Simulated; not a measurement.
# Dy, PBE: a self-consistent calculation at fixed positions

Program: an electronic-structure code (development build), plane waves with its own PAW datasets. The cell is a known structure type with other elements put in, at an estimated volume. It was generated, and needn't be a real material.

## Input

Lengths are in Å, energies in eV and positions fractional. Keys for the starting density, mixing and convergence are left out.

```yaml
crystal:
  lattice:
    - [-2.023966, 2.023966, 2.023966]
    - [2.023966, -2.023966, 2.023966]
    - [2.023966, 2.023966, -2.023966]
  atoms:
    - { symbol: Dy, position: [0.0, 0.0, 0.0] }
kpoints:
  mp_grid: { grid: [6, 6, 6], shift: [0.5, 0.5, 0.5] }
magnetization:
  spin_polarized: false
scf:
  occupations: { method: methfessel_paxton, width: 0.0717 }
  lower_state_search: "off"
hamiltonian:
  pseudopotentials: { kind: paw }
  xc: pbe
basis:
  ecutwfc: 420
```

## Result

- Free energy: -10601.3797 eV per cell, -10601.3797 eV per atom (its zero depends on the PAW datasets)
- Energy extrapolated to zero smearing: -10601.3757 eV per cell
- Valence electrons: 20
- k-points at the start of the run: 14
- Spin: not polarised

Electrons near each atom are the smooth valence density's integral over a sphere (radii in Å: Dy 1.40). The spheres may overlap, only waves up to 11 Å⁻¹ are summed, and the values aren't ionic charges.

| Atom | Electrons |
|---|---|
| Dy 1 | 17.90 |

Long-wave Fourier components of the smooth valence density, as its integral over the cell times exp(-iG·r), in electrons:

| h k l | d, Å | Re | Im |
|---|---|---|---|
| 0 0 1 | 2.862 | 12.2 | 0.00 |
| 0 1 0 | 2.862 | 12.2 | 0.00 |
| 0 1 -1 | 2.862 | 12.2 | 0.00 |
| 1 0 0 | 2.862 | 12.2 | 0.00 |
| 1 0 -1 | 2.862 | 12.2 | 0.00 |
| 1 -1 0 | 2.862 | 12.2 | 0.00 |
| 1 1 -1 | 2.024 | 8.93 | 0.00 |
| 1 -1 1 | 2.024 | 8.93 | 0.00 |
| 1 -1 -1 | 2.024 | 8.93 | 0.00 |
| 0 2 -1 | 1.653 | 6.61 | 0.00 |
| 1 1 0 | 1.653 | 6.61 | 0.00 |
| 1 1 -2 | 1.653 | 6.61 | 0.00 |
| 2 0 -1 | 1.653 | 6.61 | 0.00 |
| 0 1 1 | 1.653 | 6.61 | 0.00 |

A later search on this cell and these settings reached a state 3.6 meV per atom lower, so the state above isn't the ground state.
